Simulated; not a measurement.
# F8, a composed functional: a self-consistent calculation at fixed positions

Program: an electronic-structure code (development build), plane waves with its own PAW datasets. The cell is strained, with displaced atoms. It was generated, and needn't be a real material.

## Input

Lengths are in Å, energies in eV and positions fractional. Keys for the starting density, mixing and convergence are left out.

```yaml
crystal:
  lattice:
    - [2.805874, 5.009176, -0.030915]
    - [2.82868, -1.682473, -0.011454]
    - [2.860478, 1.684948, -7.43183]
  atoms:
    - { symbol: F, position: [0.34926, 0.312171, 0.901453] }
    - { symbol: F, position: [0.83678, 0.813509, 0.891477] }
    - { symbol: F, position: [0.220388, 0.601373, 0.603448] }
    - { symbol: F, position: [0.712495, 0.134709, 0.59617] }
    - { symbol: F, position: [0.139421, 0.207995, 0.104484] }
    - { symbol: F, position: [0.662716, 0.695296, 0.10744] }
    - { symbol: F, position: [0.291201, 0.868188, 0.404277] }
    - { symbol: F, position: [0.785482, 0.383244, 0.402845] }
kpoints:
  mp_grid: { grid: [4, 6, 3], shift: [0.5, 0.5, 0.0] }
magnetization:
  spin_polarized: false
scf:
  occupations: { method: fermi_dirac }
  lower_state_search: "off"
hamiltonian:
  pseudopotentials: { kind: paw }
  xc:
    exchange: { pbe: { weight: 1.0, kappa: 0.544, mu: 0.265 } }
    correlation: lda
basis:
  ecutwfc: 420
```

## Result

- Free energy: -6531.2674 eV per cell, -816.4084 eV per atom (its zero depends on the PAW datasets)
- Energy extrapolated to zero smearing: -6531.2651 eV per cell
- Valence electrons: 56
- k-points at the start of the run: 36
- Spin: not polarised

Electrons near each atom are the smooth valence density's integral over a sphere (radii in Å: F 0.96). The spheres may overlap, only waves up to 11 Å⁻¹ are summed, and the values aren't ionic charges.

| Atom | Electrons |
|---|---|
| F 1 | 6.37 |
| F 2 | 6.36 |
| F 3 | 6.39 |
| F 4 | 6.44 |
| F 5 | 6.37 |
| F 6 | 6.36 |
| F 7 | 6.39 |
| F 8 | 6.44 |

Long-wave Fourier components of the smooth valence density, as its integral over the cell times exp(-iG·r), in electrons:

| h k l | d, Å | Re | Im |
|---|---|---|---|
| 0 0 1 | 7.410 | -0.62 | 0.06 |
| 1 0 1 | 5.372 | 0.97 | -0.23 |
| 1 0 0 | 5.332 | -0.19 | 0.79 |
| 1 0 2 | 3.765 | -0.67 | -1.00 |
| 1 0 -1 | 3.724 | 0.30 | 0.71 |
| 0 0 2 | 3.705 | 13.5 | -0.26 |
| 0 1 1 | 3.217 | 0.72 | 0.14 |
| 0 1 0 | 3.207 | -1.49 | -0.60 |
| 1 -1 0 | 2.887 | 2.63 | 1.79 |
| 2 0 1 | 2.870 | 2.73 | -1.28 |
| 1 1 1 | 2.823 | -37.5 | 0.77 |
| 0 1 2 | 2.748 | -1.34 | -0.19 |
| 0 1 -1 | 2.729 | 0.13 | 0.05 |
| 1 -1 -1 | 2.691 | 31.3 | 0.35 |

This state isn't known to be the ground state.
